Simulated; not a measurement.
# Sr4Sn2S8, r2SCAN: a self-consistent calculation at fixed positions

Program: an electronic-structure code (development build), plane waves with its own PAW datasets. The cell is a known structure type with other elements put in, at an estimated volume, with no exact symmetry. It was generated, and needn't be a real material.

## Input

Lengths are in Å, energies in eV and positions fractional. Keys for the starting density, mixing and convergence are left out.

```yaml
crystal:
  lattice:
    - [-10.07204638, -0.26477515, -0.28765906]
    - [-0.03240028, -5.1560742, 3.58792586]
    - [0.24123765, 5.16581769, 3.60179625]
  atoms:
    - { symbol: Sr, position: [0.00405, 0.237109, 0.204708] }
    - { symbol: Sr, position: [0.475709, 0.228753, 0.20231] }
    - { symbol: Sr, position: [0.734809, 0.467514, 0.816788] }
    - { symbol: Sr, position: [0.235944, 0.87439, 0.466338] }
    - { symbol: Sn, position: [0.7617, 0.899848, 0.478574] }
    - { symbol: Sn, position: [0.272655, 0.483575, 0.95277] }
    - { symbol: S, position: [0.941787, 0.079667, 0.577901] }
    - { symbol: S, position: [0.063006, 0.68486, 0.104456] }
    - { symbol: S, position: [0.54799, 0.086198, 0.648728] }
    - { symbol: S, position: [0.447644, 0.673957, 0.104052] }
    - { symbol: S, position: [0.755977, 0.499668, 0.382615] }
    - { symbol: S, position: [0.23869, 0.388759, 0.516254] }
    - { symbol: S, position: [0.741554, 0.922839, 0.127999] }
    - { symbol: S, position: [0.223604, 0.077086, 0.945137] }
kpoints:
  mp_grid: { grid: [2, 3, 3], shift: [0.5, 0.5, 0.5] }
magnetization:
  spin_polarized: false
scf:
  occupations: { method: fermi_dirac, width: 0.0504 }
  lower_state_search: "off"
hamiltonian:
  pseudopotentials: { kind: paw }
  xc: r2scan
basis:
  ecutwfc: 500
```

## Result

- Free energy: -33563.2671 eV per cell, -2397.3762 eV per atom (its zero depends on the PAW datasets)
- Energy extrapolated to zero smearing: -33563.2671 eV per cell
- Valence electrons: 116
- k-points at the start of the run: 9
- Spin: not polarised

Electrons near each atom are the smooth valence density's integral over a sphere (radii in Å: Sr 1.40, Sn 1.40, S 1.32). The spheres may overlap, only waves up to 11 Å⁻¹ are summed, and the values aren't ionic charges.

| Atom | Electrons |
|---|---|
| Sr 1 | 8.02 |
| Sr 2 | 7.99 |
| Sr 3 | 8.02 |
| Sr 4 | 8.05 |
| Sn 5 | 12.75 |
| Sn 6 | 12.48 |
| S 7 | 5.63 |
| S 8 | 5.33 |
| S 9 | 5.29 |
| S 10 | 5.55 |
| S 11 | 5.42 |
| S 12 | 5.33 |
| S 13 | 5.51 |
| S 14 | 5.37 |

Long-wave Fourier components of the smooth valence density, as the integral over the cell of the density times exp(-iG·r), in electrons:

| h k l | d, Å | Re | Im |
|---|---|---|---|
| 1 0 0 | 10.049 | 0.18 | -1.75 |
| 0 0 1 | 5.894 | -0.37 | -12.0 |
| 0 1 0 | 5.891 | 1.82 | -4.93 |
| 1 0 -1 | 5.265 | -4.62 | -14.3 |
| 0 1 -1 | 5.156 | -22.9 | -0.07 |
| 1 -1 0 | 5.121 | 8.49 | 10.1 |
| 1 1 0 | 5.045 | -1.95 | 11.4 |
| 2 0 0 | 5.024 | -25.6 | 1.49 |
| 1 0 1 | 4.921 | -4.27 | -19.1 |
| 1 1 -1 | 4.689 | -0.41 | -0.52 |
| 1 -1 1 | 4.492 | 3.19 | 0.55 |
| 2 0 -1 | 3.978 | 5.79 | 12.4 |
| 2 -1 0 | 3.856 | 5.90 | 12.8 |
| 2 1 0 | 3.791 | 8.15 | -16.4 |

This state isn't known to be the ground state.
